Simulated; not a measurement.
# Co4Ta2, PBE0: a self-consistent calculation at fixed positions

Program: an electronic-structure code (development build), plane waves with its own PAW datasets. The cell is strained, with displaced atoms. It was generated, and needn't be a real material.

## Input

Lengths are in Å, energies in eV and positions fractional. Keys for the starting density, mixing and convergence are left out.

```yaml
crystal:
  lattice:
    - [-0.009691, 3.398415, 3.393211]
    - [3.387026, 0.004881, 3.378639]
    - [3.393018, 3.389835, -0.001111]
  atoms:
    - { symbol: Co, position: [0.635587, 0.605046, 0.60206] }
    - { symbol: Co, position: [0.141136, 0.638125, 0.600478] }
    - { symbol: Co, position: [0.645415, 0.626859, 0.119831] }
    - { symbol: Co, position: [0.633408, 0.108621, 0.610411] }
    - { symbol: Ta, position: [0.013956, 0.981835, 0.012159] }
    - { symbol: Ta, position: [0.250236, 0.247762, 0.251964] }
kpoints:
  mp_grid: { grid: [3, 3, 3], shift: [0, 0, 0] }
magnetization:
  spin_polarized: false
scf:
  occupations: { method: fermi_dirac, width: 0.0105 }
hamiltonian:
  pseudopotentials: { kind: paw }
  xc: pbe0
basis:
  ecutwfc: 420
```

## Result

The hybrid ran on the mesh above. Its free energy and density were then corrected to a 5×5×5 mesh, by adding the change that a PBE run showed between the two meshes.

- Free energy: -40355.2047 eV per cell, -6725.8674 eV per atom (its zero depends on the PAW datasets)
- Valence electrons: 94
- k-points at the start of the run: 14
- Spin: not polarised

Electrons near each atom are the smooth valence density's integral over a sphere (radii in Å: Co 1.39, Ta 1.40). The spheres may overlap, only waves up to 11 Å⁻¹ are summed, and the values aren't ionic charges.

| Atom | Electrons |
|---|---|
| Co 1 | 17.32 |
| Co 2 | 17.30 |
| Co 3 | 17.30 |
| Co 4 | 17.26 |
| Ta 5 | 11.12 |
| Ta 6 | 11.13 |

Long-wave Fourier components of the smooth valence density, as its integral over the cell times exp(-iG·r), in electrons:

| h k l | d, Å | Re | Im |
|---|---|---|---|
| 1 0 0 | 3.928 | -10.1 | 12.3 |
| 0 0 1 | 3.915 | -15.1 | 7.12 |
| 1 1 1 | 3.913 | -13.6 | -10.1 |
| 0 1 0 | 3.906 | -10.8 | 13.3 |
| 0 1 1 | 3.395 | 1.66 | 0.54 |
| 1 0 1 | 3.392 | 2.04 | -1.17 |
| 1 1 0 | 3.386 | 0.70 | 0.03 |
| 1 0 -1 | 2.403 | 9.55 | 0.69 |
| 2 1 1 | 2.401 | 9.21 | -2.31 |
| 1 -1 0 | 2.401 | 9.14 | -2.50 |
| 1 1 2 | 2.398 | 9.65 | 0.34 |
| 1 2 1 | 2.392 | 10.1 | -8.43 |
| 0 1 -1 | 2.392 | 8.96 | -1.40 |
| 1 -1 -1 | 2.050 | 18.9 | 15.3 |

This state isn't known to be the ground state.
